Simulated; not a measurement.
# Sb2NdNi2, PBE: a self-consistent calculation at fixed positions

Program: an electronic-structure code (development build), plane waves with its own PAW datasets. The cell is strained, with displaced atoms. It was generated, and needn't be a real material.

## Input

Lengths are in Å, energies in eV and positions fractional. Keys for the starting density, mixing and convergence are left out.

```yaml
crystal:
  lattice:
    - [0.018897, 4.214689, 0.038949]
    - [4.155669, 0.018897, 0.018201]
    - [2.066295, 2.071881, -4.754431]
  atoms:
    - { symbol: Sb, position: [0.348643, 0.392285, 0.252309] }
    - { symbol: Sb, position: [0.62135, 0.625477, 0.75645] }
    - { symbol: Nd, position: [0.007225, 0.039282, 0.987967] }
    - { symbol: Ni, position: [0.760647, 0.2533, 0.486301] }
    - { symbol: Ni, position: [0.258338, 0.776327, 0.475324] }
kpoints:
  mp_grid: { grid: [5, 5, 4], shift: [0.0, 0.5, 0.0] }
magnetization:
  spin_polarized: false
scf:
  occupations: { method: fermi_dirac }
  lower_state_search: "off"
hamiltonian:
  pseudopotentials: { kind: paw }
  xc: pbe
basis:
  ecutwfc: 420
```

## Result

- Free energy: -31978.5551 eV per cell, -6395.7110 eV per atom (its zero depends on the PAW datasets)
- Energy extrapolated to zero smearing: -31978.2616 eV per cell
- Valence electrons: 80
- k-points at the start of the run: 51
- Spin: not polarised

Electrons near each atom are the smooth valence density's integral over a sphere (radii in Å: Sb 1.40, Nd 1.40, Ni 1.38). The spheres may overlap, only waves up to 11 Å⁻¹ are summed, and the values aren't ionic charges.

| Atom | Electrons |
|---|---|
| Sb 1 | 13.87 |
| Sb 2 | 13.74 |
| Nd 3 | 11.69 |
| Ni 4 | 18.16 |
| Ni 5 | 18.16 |

Long-wave Fourier components of the smooth valence density, as its integral over the cell times exp(-iG·r), in electrons:

| h k l | d, Å | Re | Im |
|---|---|---|---|
| 0 0 1 | 4.782 | -21.4 | -3.11 |
| 1 0 0 | 3.883 | -5.06 | -1.73 |
| 1 0 1 | 3.830 | -8.88 | -0.91 |
| 0 1 0 | 3.823 | -5.26 | -1.42 |
| 0 1 1 | 3.799 | -7.03 | -0.31 |
| 1 1 1 | 2.972 | -3.33 | -0.33 |
| 1 -1 0 | 2.946 | -3.65 | 2.99 |
| 1 0 -1 | 2.566 | 17.3 | 0.65 |
| 1 1 0 | 2.546 | 29.3 | -5.30 |
| 0 1 -1 | 2.540 | 12.3 | -1.34 |
| 1 0 2 | 2.520 | 16.5 | 1.25 |
| 0 1 2 | 2.519 | 16.0 | -1.69 |
| 1 -1 -1 | 2.516 | 28.0 | -1.85 |
| 1 1 2 | 2.503 | 30.2 | 1.48 |

This state isn't known to be the ground state.
